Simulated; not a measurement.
# O3TiLaMn3ZnN, a composed functional: a self-consistent calculation at fixed positions

Program: an electronic-structure code (development build), plane waves with its own PAW datasets. The cell is a stack of two films. It was generated, and needn't be a real material.

## Input

Lengths are in Å, energies in eV and positions fractional. Keys for the starting density, mixing and convergence are left out.

```yaml
crystal:
  lattice:
    - [3.944457, -0.005118, -0.014706]
    - [-0.005118, 3.958129, -0.009786]
    - [-0.033417, -0.022238, 8.979408]
  atoms:
    - { symbol: O, position: [0.303252, 0.657626, 0.109918] }
    - { symbol: O, position: [0.78167, 0.664543, 0.333373] }
    - { symbol: O, position: [0.295097, 0.160622, 0.336673] }
    - { symbol: Ti, position: [0.295071, 0.66333, 0.328277] }
    - { symbol: La, position: [0.782535, 0.163045, 0.107147] }
    - { symbol: Mn, position: [0.034133, 0.768982, 0.610058] }
    - { symbol: Mn, position: [0.524261, 0.259186, 0.608172] }
    - { symbol: Mn, position: [0.532547, 0.761448, 0.830736] }
    - { symbol: Zn, position: [0.034984, 0.259545, 0.82714] }
    - { symbol: "N", position: [0.527787, 0.763008, 0.613747] }
kpoints:
  mp_grid: { grid: [5, 5, 2], shift: [0.0, 0.5, 0.5] }
magnetization:
  spin_polarized: false
scf:
  occupations: { method: fermi_dirac }
  lower_state_search: "off"
hamiltonian:
  pseudopotentials: { kind: paw }
  xc: { exchange: r2scan, correlation: pbe }
basis:
  ecutwfc: 500
```

## Result

- Free energy: -25896.1541 eV per cell, -2589.6154 eV per atom (its zero depends on the PAW datasets)
- Energy extrapolated to zero smearing: -25895.9510 eV per cell
- Valence electrons: 103
- k-points at the start of the run: 25
- Spin: not polarised

Electrons near each atom are the smooth valence density's integral over a sphere (radii in Å: O 0.95, Ti 1.40, La 1.40, Mn 1.40, Zn 1.40, N 1.02). The spheres may overlap, only waves up to 11 Å⁻¹ are summed, and the values aren't ionic charges.

| Atom | Electrons |
|---|---|
| O 1 | 5.66 |
| O 2 | 5.73 |
| O 3 | 5.72 |
| Ti 4 | 11.64 |
| La 5 | 8.12 |
| Mn 6 | 14.72 |
| Mn 7 | 14.62 |
| Mn 8 | 14.43 |
| Zn 9 | 11.32 |
| N 10 | 5.06 |

Long-wave Fourier components of the smooth valence density, as its integral over the cell times exp(-iG·r), in electrons:

| h k l | d, Å | Re | Im |
|---|---|---|---|
| 0 0 1 | 8.979 | -12.7 | 14.4 |
| 0 0 2 | 4.490 | -14.6 | -4.33 |
| 0 1 0 | 3.958 | -2.77 | 12.9 |
| 1 0 0 | 3.944 | -9.58 | -6.98 |
| 0 1 -1 | 3.628 | -0.45 | -9.63 |
| 1 0 -1 | 3.621 | 9.38 | 5.84 |
| 0 1 1 | 3.615 | 3.07 | -0.38 |
| 1 0 1 | 3.601 | -4.15 | 2.83 |
| 0 0 3 | 2.993 | 5.08 | 12.7 |
| 0 1 -2 | 2.976 | 5.17 | -1.02 |
| 1 0 -2 | 2.974 | -3.49 | 3.33 |
| 0 1 2 | 2.962 | -0.94 | -7.15 |
| 1 0 2 | 2.952 | 5.95 | 3.77 |
| 1 -1 0 | 2.798 | -2.76 | 5.95 |

This state isn't known to be the ground state.
